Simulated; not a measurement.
# Gd2NdSr2Sn2H2Ga2, PBE +U: a self-consistent calculation at fixed positions

Program: an electronic-structure code (development build), plane waves with its own PAW datasets. The cell is a stack of two films. It was generated, and needn't be a real material.

## Input

Lengths are in Å, energies in eV and positions fractional. Keys for the starting density, mixing and convergence are left out.

```yaml
crystal:
  lattice:
    - [4.426904, 0.011754, -0.070001]
    - [-2.226241, -4.744409, -0.061504]
    - [-0.200499, 0.253989, 12.439377]
  atoms:
    - { symbol: Gd, position: [0.083951, 0.608958, 0.178737], spin: 7.0 }
    - { symbol: Gd, position: [0.500363, 0.466624, 0.082273], spin: -7.0 }
    - { symbol: Nd, position: [0.782635, 0.011945, 0.123927], spin: 3.0 }
    - { symbol: Sr, position: [0.612593, 0.08151, 0.549315] }
    - { symbol: Sr, position: [0.630543, 0.086472, 0.895762] }
    - { symbol: Sn, position: [0.272607, 0.353235, 0.354841] }
    - { symbol: Sn, position: [0.305805, 0.393018, 0.694501] }
    - { symbol: H, position: [0.932556, 0.728993, 0.528333] }
    - { symbol: H, position: [0.956681, 0.743217, 0.866224] }
    - { symbol: Ga, position: [0.966079, 0.733775, 0.412295] }
    - { symbol: Ga, position: [0.95711, 0.747822, 0.740525] }
kpoints:
  mp_grid: { grid: [5, 4, 2], shift: [0.0, 0.5, 0.5] }
magnetization:
  spin_polarized: true
scf:
  occupations: { method: gaussian, width: 0.1924 }
hamiltonian:
  pseudopotentials: { kind: paw }
  xc: pbe
  hubbard:
    projectors: all-electron-ortho-atomic
    sites:
      - { species: Gd, l: f, u_eff: 3.75 }
      - { species: Nd, l: f, u_eff: 4.83 }
basis:
  ecutwfc: 420
```

## Result

- Free energy: -52725.1221 eV per cell, -4793.1929 eV per atom (its zero depends on the PAW datasets)
- Energy extrapolated to zero smearing: -52725.0590 eV per cell
- Valence electrons: 126
- k-points at the start of the run: 20
- Spin: collinear
- Total spin moment of the cell: about 3.1 μB

Electrons near each atom are the smooth valence density's integral over a sphere (radii in Å: Gd 1.40, Nd 1.40, Sr 1.40, Sn 1.40, H 0.66, Ga 1.40). The spheres may overlap, only waves up to 11 Å⁻¹ are summed, and the values aren't ionic charges. The spin moments are the program's own, from other spheres that don't overlap.

| Atom | Electrons | Spin moment, μB |
|---|---|---|
| Gd 1 | 16.34 | 7.04 |
| Gd 2 | 16.41 | -7.04 |
| Nd 3 | 11.99 | 3.02 |
| Sr 4 | 8.06 | 0.00 |
| Sr 5 | 8.09 | -0.02 |
| Sn 6 | 12.25 | -0.01 |
| Sn 7 | 12.29 | 0.00 |
| H 8 | 0.73 | 0.00 |
| H 9 | 0.67 | 0.00 |
| Ga 10 | 12.21 | 0.00 |
| Ga 11 | 12.10 | 0.00 |

Long-wave Fourier components of the smooth valence density, as its integral over the cell times exp(-iG·r), in electrons:

| h k l | d, Å | Re | Im |
|---|---|---|---|
| 0 0 1 | 12.427 | 5.81 | -16.0 |
| 0 0 2 | 6.213 | -11.0 | -20.3 |
| 0 1 0 | 4.736 | -19.5 | 6.30 |
| 0 1 -1 | 4.487 | -5.14 | -13.7 |
| 0 1 1 | 4.366 | -0.05 | 10.8 |
| 0 0 3 | 4.142 | -5.32 | -35.2 |
| 1 -1 0 | 4.019 | 10.8 | -4.95 |
| 1 0 0 | 3.999 | 8.12 | -3.44 |
| 1 0 -1 | 3.860 | -6.76 | 15.3 |
| 0 1 -2 | 3.843 | 12.6 | -17.7 |
| 1 -1 -1 | 3.837 | -8.14 | 5.51 |
| 1 -1 1 | 3.811 | 3.39 | 10.2 |
| 1 0 1 | 3.757 | -15.4 | 4.55 |
| 0 1 2 | 3.694 | 11.8 | 2.18 |

This state isn't known to be the ground state. An open f shell has many self-consistent states, and a run often ends in a higher one.
